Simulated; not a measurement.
# Mn2Ti2O6, PBE +U: a self-consistent calculation at fixed positions

Program: an electronic-structure code (development build), plane waves with its own PAW datasets. The cell matches entry 9007384 of the Crystallography Open Database, at 1.046 times its volume per atom.

## Input

Lengths are in Å, energies in eV and positions fractional. Keys for the starting density, mixing and convergence are left out.

```yaml
crystal:
  lattice:
    - [2.60849623, 1.50602002, 4.83454568]
    - [-2.60849623, 1.50602002, 4.83454568]
    - [0.0, -3.01202988, 4.83454568]
  atoms:
    - { symbol: Mn, position: [0.3602, 0.3602, 0.3602], spin: 4.5 }
    - { symbol: Mn, position: [0.6398, 0.6398, 0.6398], spin: -4.5 }
    - { symbol: Ti, position: [0.1478, 0.1478, 0.1478], spin: 1.0 }
    - { symbol: Ti, position: [0.8522, 0.8522, 0.8522], spin: -1.0 }
    - { symbol: O, position: [0.5626, 0.9518, 0.2134], spin: 0.0 }
    - { symbol: O, position: [0.2134, 0.5626, 0.9518], spin: 0.0 }
    - { symbol: O, position: [0.9518, 0.2134, 0.5626], spin: 0.0 }
    - { symbol: O, position: [0.4374, 0.0482, 0.7866], spin: 0.0 }
    - { symbol: O, position: [0.7866, 0.4374, 0.0482], spin: 0.0 }
    - { symbol: O, position: [0.0482, 0.7866, 0.4374], spin: 0.0 }
kpoints:
  mp_grid: { grid: [4, 4, 4], shift: [0.5, 0.5, 0.5] }
magnetization:
  spin_polarized: true
scf:
  occupations: { method: fermi_dirac, width: 0.0113 }
hamiltonian:
  pseudopotentials: { kind: paw }
  xc: pbe
  hubbard:
    projectors: all-electron-ortho-atomic
    sites:
      - { species: Mn, l: d, u_eff: 6.0 }
      - { species: Ti, l: d, u_eff: 1.16 }
basis:
  ecutwfc: 420
```

## Result

- Free energy: -16206.8432 eV per cell, -1620.6843 eV per atom (its zero depends on the PAW datasets)
- Energy extrapolated to zero smearing: -16206.8432 eV per cell
- Valence electrons: 90
- k-points at the start of the run: 12
- Spin: collinear
- Total spin moment of the cell: about 0.0 μB

Electrons near each atom are the smooth valence density's integral over a sphere (radii in Å: Mn 1.40, Ti 1.40, O 0.95). The spheres may overlap, only waves up to 11 Å⁻¹ are summed, and the values aren't ionic charges. The spin moments are the program's own, from other spheres that don't overlap.

| Atom | Electrons | Spin moment, μB |
|---|---|---|
| Mn 1 | 14.00 | 4.22 |
| Mn 2 | 14.00 | -4.22 |
| Ti 3 | 11.82 | -0.01 |
| Ti 4 | 11.82 | 0.01 |
| O 5 | 5.74 | 0.00 |
| O 6 | 5.74 | 0.00 |
| O 7 | 5.74 | 0.00 |
| O 8 | 5.74 | 0.00 |
| O 9 | 5.74 | 0.00 |
| O 10 | 5.74 | 0.00 |

Long-wave Fourier components of the smooth valence density, as its integral over the cell times exp(-iG·r), in electrons:

| h k l | d, Å | Re | Im |
|---|---|---|---|
| 1 1 1 | 4.835 | -0.20 | 0.00 |
| 0 0 1 | 4.314 | -2.01 | 0.00 |
| 0 1 0 | 4.314 | -2.01 | 0.00 |
| 1 0 0 | 4.314 | -2.01 | 0.00 |
| 0 1 1 | 3.835 | -12.3 | 0.00 |
| 1 0 1 | 3.835 | -12.3 | 0.00 |
| 1 1 0 | 3.835 | -12.3 | 0.00 |
| 1 2 1 | 2.828 | -27.8 | 0.00 |
| 2 1 1 | 2.828 | -27.8 | 0.00 |
| 1 1 2 | 2.828 | -27.8 | 0.00 |
| 1 -1 0 | 2.608 | 19.9 | 0.00 |
| 0 1 -1 | 2.608 | 19.9 | 0.00 |
| 1 0 -1 | 2.608 | 19.9 | 0.00 |
| 2 2 1 | 2.441 | 3.55 | 0.00 |

This state isn't known to be the ground state.
